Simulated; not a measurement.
# O2S2La2Cu2, r2SCAN: a self-consistent calculation at fixed positions

Program: an electronic-structure code (development build), plane waves with its own PAW datasets. The cell matches entry 1532334 of the Crystallography Open Database, at 1.019 times its volume per atom.

## Input

Lengths are in Å, energies in eV and positions fractional. Keys for the starting density, mixing and convergence are left out.

```yaml
crystal:
  lattice:
    - [4.02098964, 0.0, 0.0]
    - [0.0, 4.02098964, 0.0]
    - [0.0, 0.0, 8.57015896]
  atoms:
    - { symbol: O, position: [0.25, 0.75, 0.0] }
    - { symbol: O, position: [0.75, 0.25, 0.0] }
    - { symbol: S, position: [0.25, 0.25, 0.661] }
    - { symbol: S, position: [0.75, 0.75, 0.339] }
    - { symbol: La, position: [0.25, 0.25, 0.1478] }
    - { symbol: La, position: [0.75, 0.75, 0.8522] }
    - { symbol: Cu, position: [0.25, 0.75, 0.5] }
    - { symbol: Cu, position: [0.75, 0.25, 0.5] }
kpoints:
  mp_grid: { grid: [5, 5, 2], shift: [0.5, 0.5, 0.5] }
magnetization:
  spin_polarized: false
scf:
  occupations: { method: gaussian, width: 0.0464 }
hamiltonian:
  pseudopotentials: { kind: paw }
  xc: r2scan
basis:
  ecutwfc: 500
```

## Result

- Free energy: -28753.5359 eV per cell, -3594.1920 eV per atom (its zero depends on the PAW datasets)
- Energy extrapolated to zero smearing: -28753.5359 eV per cell
- Valence electrons: 84
- k-points at the start of the run: 6
- Spin: not polarised

Electrons near each atom are the smooth valence density's integral over a sphere (radii in Å: O 0.95, S 1.32, La 1.40, Cu 1.40). The spheres may overlap, only waves up to 11 Å⁻¹ are summed, and the values aren't ionic charges.

| Atom | Electrons |
|---|---|
| O 1 | 5.75 |
| O 2 | 5.75 |
| S 3 | 5.44 |
| S 4 | 5.44 |
| La 5 | 8.26 |
| La 6 | 8.26 |
| Cu 7 | 18.48 |
| Cu 8 | 18.48 |

Long-wave Fourier components of the smooth valence density, as its integral over the cell times exp(-iG·r), in electrons:

| h k l | d, Å | Re | Im |
|---|---|---|---|
| 0 0 1 | 8.570 | -19.3 | 0.00 |
| 0 0 2 | 4.285 | 36.6 | 0.00 |
| 0 1 1 | 3.640 | -2.55 | 0.00 |
| 0 1 -1 | 3.640 | 2.55 | 0.00 |
| 1 0 1 | 3.640 | -2.55 | 0.00 |
| 1 0 -1 | 3.640 | 2.55 | 0.00 |
| 0 1 2 | 2.932 | -12.0 | 0.00 |
| 0 1 -2 | 2.932 | 12.0 | 0.00 |
| 1 0 2 | 2.932 | -12.0 | 0.00 |
| 1 0 -2 | 2.932 | 12.0 | 0.00 |
| 0 0 3 | 2.857 | -21.8 | 0.00 |
| 1 1 0 | 2.843 | 25.2 | 0.00 |
| 1 -1 0 | 2.843 | -25.2 | 0.00 |
| 1 1 1 | 2.699 | -21.0 | 0.00 |

This state isn't known to be the ground state.
